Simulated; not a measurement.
# Cr10O10Cl10, PBE: a self-consistent calculation at fixed positions

Program: an electronic-structure code (development build), plane waves with its own PAW datasets. The cell is a slab in vacuum. It was generated, and needn't be a real material.

## Input

Lengths are in Å, energies in eV and positions fractional. Keys for the starting density, mixing and convergence are left out.

```yaml
crystal:
  lattice:
    - [3.801195, 0.0, 0.0]
    - [0.044778, 3.113501, 0.0]
    - [0.0, 0.0, 53.99223549]
  atoms:
    - { symbol: Cr, position: [0.183579, 0.211653, 0.2201437], spin: 3.0 }
    - { symbol: Cr, position: [0.110726, 0.169483, 0.36912081], spin: 3.0 }
    - { symbol: Cr, position: [0.032296, 0.100764, 0.51525995], spin: 3.0 }
    - { symbol: Cr, position: [0.907375, 0.042106, 0.66467551], spin: 3.0 }
    - { symbol: Cr, position: [0.813879, 0.005437, 0.81006301], spin: 3.0 }
    - { symbol: Cr, position: [0.714535, 0.72097, 0.19008154], spin: 3.0 }
    - { symbol: Cr, position: [0.620145, 0.691876, 0.33757655], spin: 3.0 }
    - { symbol: Cr, position: [0.536676, 0.617515, 0.48519779], spin: 3.0 }
    - { symbol: Cr, position: [0.432316, 0.546184, 0.63313511], spin: 3.0 }
    - { symbol: Cr, position: [0.356561, 0.503243, 0.780368], spin: 3.0 }
    - { symbol: O, position: [0.221525, 0.744271, 0.20054972], spin: 0.0 }
    - { symbol: O, position: [0.098339, 0.673551, 0.34832129], spin: 0.0 }
    - { symbol: O, position: [0.0305, 0.642079, 0.49579124], spin: 0.0 }
    - { symbol: O, position: [0.92825, 0.551272, 0.64338068], spin: 0.0 }
    - { symbol: O, position: [0.821884, 0.507865, 0.79062803], spin: 0.0 }
    - { symbol: O, position: [0.689481, 0.231255, 0.21088877], spin: 0.0 }
    - { symbol: O, position: [0.599533, 0.165291, 0.35882127], spin: 0.0 }
    - { symbol: O, position: [0.50997, 0.12354, 0.50620642], spin: 0.0 }
    - { symbol: O, position: [0.416459, 0.064746, 0.6533015], spin: 0.0 }
    - { symbol: O, position: [0.310246, 0.005285, 0.80020579], spin: 0.0 }
    - { symbol: Cl, position: [0.178418, 0.708284, 0.25170917], spin: 0.0 }
    - { symbol: Cl, position: [0.096724, 0.635534, 0.40048486], spin: 0.0 }
    - { symbol: Cl, position: [0.996595, 0.586199, 0.54697285], spin: 0.0 }
    - { symbol: Cl, position: [0.905503, 0.56152, 0.69427416], spin: 0.0 }
    - { symbol: Cl, position: [0.806488, 0.504455, 0.84256996], spin: 0.0 }
    - { symbol: Cl, position: [0.730837, 0.242867, 0.15743004], spin: 0.0 }
    - { symbol: Cl, position: [0.638665, 0.201419, 0.30541844], spin: 0.0 }
    - { symbol: Cl, position: [0.548504, 0.136788, 0.45342129], spin: 0.0 }
    - { symbol: Cl, position: [0.454648, 0.073056, 0.60050385], spin: 0.0 }
    - { symbol: Cl, position: [0.367752, 0.037087, 0.74775215], spin: 0.0 }
kpoints:
  mp_grid: { grid: [5, 6, 1], shift: [0.0, 0.5, 0.0] }
magnetization:
  spin_polarized: true
scf:
  occupations: { method: gaussian, width: 0.1303 }
hamiltonian:
  pseudopotentials: { kind: paw }
  xc: pbe
efield:
  axis: 3
  dipole_correction: true
basis:
  ecutwfc: 420
```

## Result

- Free energy: -50266.1573 eV per cell, -1675.5386 eV per atom (its zero depends on the PAW datasets)
- Energy extrapolated to zero smearing: -50266.1569 eV per cell
- Valence electrons: 270
- k-points at the start of the run: 15
- Spin: collinear

Electrons near each atom are the smooth valence density's integral over a sphere (radii in Å: Cr 1.40, O 0.95, Cl 1.28). The spheres may overlap, only waves up to 11 Å⁻¹ are summed, and the values aren't ionic charges. The spin moments are the program's own, from other spheres that don't overlap.

| Atom | Electrons | Spin moment, μB |
|---|---|---|
| Cr 1 | 14.39 | 2.13 |
| Cr 2 | 14.20 | 2.31 |
| Cr 3 | 14.48 | -2.10 |
| Cr 4 | 14.23 | -2.25 |
| Cr 5 | 14.30 | -2.19 |
| Cr 6 | 14.11 | -2.23 |
| Cr 7 | 14.12 | 2.29 |
| Cr 8 | 14.13 | 2.24 |
| Cr 9 | 14.19 | 2.21 |
| Cr 10 | 14.31 | 2.17 |
| O 11 | 5.85 | 0.02 |
| O 12 | 5.82 | 0.02 |
| O 13 | 5.86 | -0.02 |
| O 14 | 5.81 | 0.00 |
| O 15 | 5.86 | 0.00 |
| O 16 | 5.82 | 0.00 |
| O 17 | 5.81 | 0.01 |
| O 18 | 5.83 | 0.00 |
| O 19 | 5.82 | 0.01 |
| O 20 | 5.84 | 0.01 |
| Cl 21 | 6.30 | 0.02 |
| Cl 22 | 6.31 | 0.03 |
| Cl 23 | 6.29 | -0.02 |
| Cl 24 | 6.36 | -0.03 |
| Cl 25 | 6.27 | -0.02 |
| Cl 26 | 6.26 | -0.02 |
| Cl 27 | 6.28 | 0.03 |
| Cl 28 | 6.29 | 0.02 |
| Cl 29 | 6.26 | 0.02 |
| Cl 30 | 6.27 | 0.02 |

Long-wave Fourier components of the smooth valence density, as its integral over the cell times exp(-iG·r), in electrons:

| h k l | d, Å | Re | Im |
|---|---|---|---|
| 0 0 1 | 53.992 | -87.3 | 0.45 |
| 0 0 2 | 26.996 | -63.2 | 0.18 |
| 0 0 3 | 17.997 | -29.9 | -0.76 |
| 0 0 4 | 13.498 | 7.39 | 1.14 |
| 0 0 5 | 10.798 | 41.0 | -0.57 |
| 0 0 6 | 8.999 | 84.8 | -2.46 |
| 0 0 7 | 7.713 | -121 | 4.33 |
| 0 0 8 | 6.749 | 11.0 | -1.59 |
| 0 0 9 | 5.999 | 17.6 | -1.24 |
| 0 0 10 | 5.399 | 14.2 | 1.00 |
| 0 0 11 | 4.908 | 1.65 | -0.85 |
| 0 0 12 | 4.499 | -7.20 | 0.15 |
| 0 0 13 | 4.153 | -32.6 | 3.16 |
| 0 0 14 | 3.857 | 36.8 | -4.00 |

This state isn't known to be the ground state.
